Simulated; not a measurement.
# Sr2Fe2O4, PBE +U: a self-consistent calculation at fixed positions

Program: an electronic-structure code (development build), plane waves with its own PAW datasets. The cell is a slab in vacuum. It was generated, and needn't be a real material.

## Input

Lengths are in Å, energies in eV and positions fractional. Keys for the starting density, mixing and convergence are left out.

```yaml
crystal:
  lattice:
    - [5.292508, 0.0, 0.0]
    - [-0.011272, -3.993603, 0.0]
    - [0.0, 0.0, 21.11436]
  atoms:
    - { symbol: Sr, position: [0.657447, 0.491199, 0.4066378] }
    - { symbol: Sr, position: [0.998288, 0.51269, 0.53030037] }
    - { symbol: Fe, position: [0.092962, 0.970336, 0.40256963] }
    - { symbol: Fe, position: [0.533769, 0.037816, 0.53651579] }
    - { symbol: O, position: [0.807182, 0.974611, 0.46483422] }
    - { symbol: O, position: [0.306651, 0.99602, 0.59743038] }
    - { symbol: O, position: [0.147462, 0.533022, 0.41969318] }
    - { symbol: O, position: [0.575138, 0.53477, 0.52165619] }
kpoints:
  mp_grid: { grid: [4, 5, 1], shift: [0.0, 0.0, 0.0] }
magnetization:
  spin_polarized: true
scf:
  occupations: { method: fermi_dirac }
hamiltonian:
  pseudopotentials: { kind: paw }
  xc: pbe
  hubbard:
    projectors: all-electron-ortho-atomic
    sites: [{ species: Fe, l: d, u_eff: 3.86 }]
efield:
  axis: 3
  dipole_correction: true
  amplitude: -0.136
basis:
  ecutwfc: 420
```

## Result

- Free energy: -18316.9214 eV per cell, -2289.6152 eV per atom (its zero depends on the PAW datasets)
- Energy extrapolated to zero smearing: -18316.8947 eV per cell
- Valence electrons: 76
- k-points at the start of the run: 11
- Spin: collinear
- Total spin moment of the cell: about 6.4 μB

Electrons near each atom are the smooth valence density's integral over a sphere (radii in Å: Sr 1.40, Fe 1.40, O 0.95). The spheres may overlap, only waves up to 11 Å⁻¹ are summed, and the values aren't ionic charges. The spin moments are the program's own, from other spheres that don't overlap.

| Atom | Electrons | Spin moment, μB |
|---|---|---|
| Sr 1 | 8.14 | -0.01 |
| Sr 2 | 8.16 | 0.00 |
| Fe 3 | 15.68 | 2.82 |
| Fe 4 | 15.92 | 2.65 |
| O 5 | 5.69 | 0.02 |
| O 6 | 5.53 | 0.06 |
| O 7 | 5.67 | 0.03 |
| O 8 | 5.67 | -0.03 |

Long-wave Fourier components of the smooth valence density, as its integral over the cell times exp(-iG·r), in electrons:

| h k l | d, Å | Re | Im |
|---|---|---|---|
| 0 0 1 | 21.114 | -68.0 | -8.92 |
| 0 0 2 | 10.557 | 47.3 | 13.0 |
| 0 0 3 | 7.038 | -21.7 | -10.1 |
| 1 0 0 | 5.293 | -0.24 | -0.68 |
| 0 0 4 | 5.279 | -0.45 | 1.13 |
| 1 0 1 | 5.134 | 1.52 | -11.2 |
| 1 0 -1 | 5.134 | 1.64 | 9.20 |
| 1 0 2 | 4.731 | -4.69 | 22.7 |
| 1 0 -2 | 4.731 | -5.30 | -12.1 |
| 1 0 3 | 4.230 | 8.21 | -30.2 |
| 1 0 -3 | 4.230 | 9.66 | 9.40 |
| 0 0 5 | 4.223 | 13.3 | 10.6 |
| 0 1 0 | 3.994 | 13.1 | 2.73 |
| 0 1 1 | 3.924 | -8.87 | -0.84 |

This state isn't known to be the ground state.
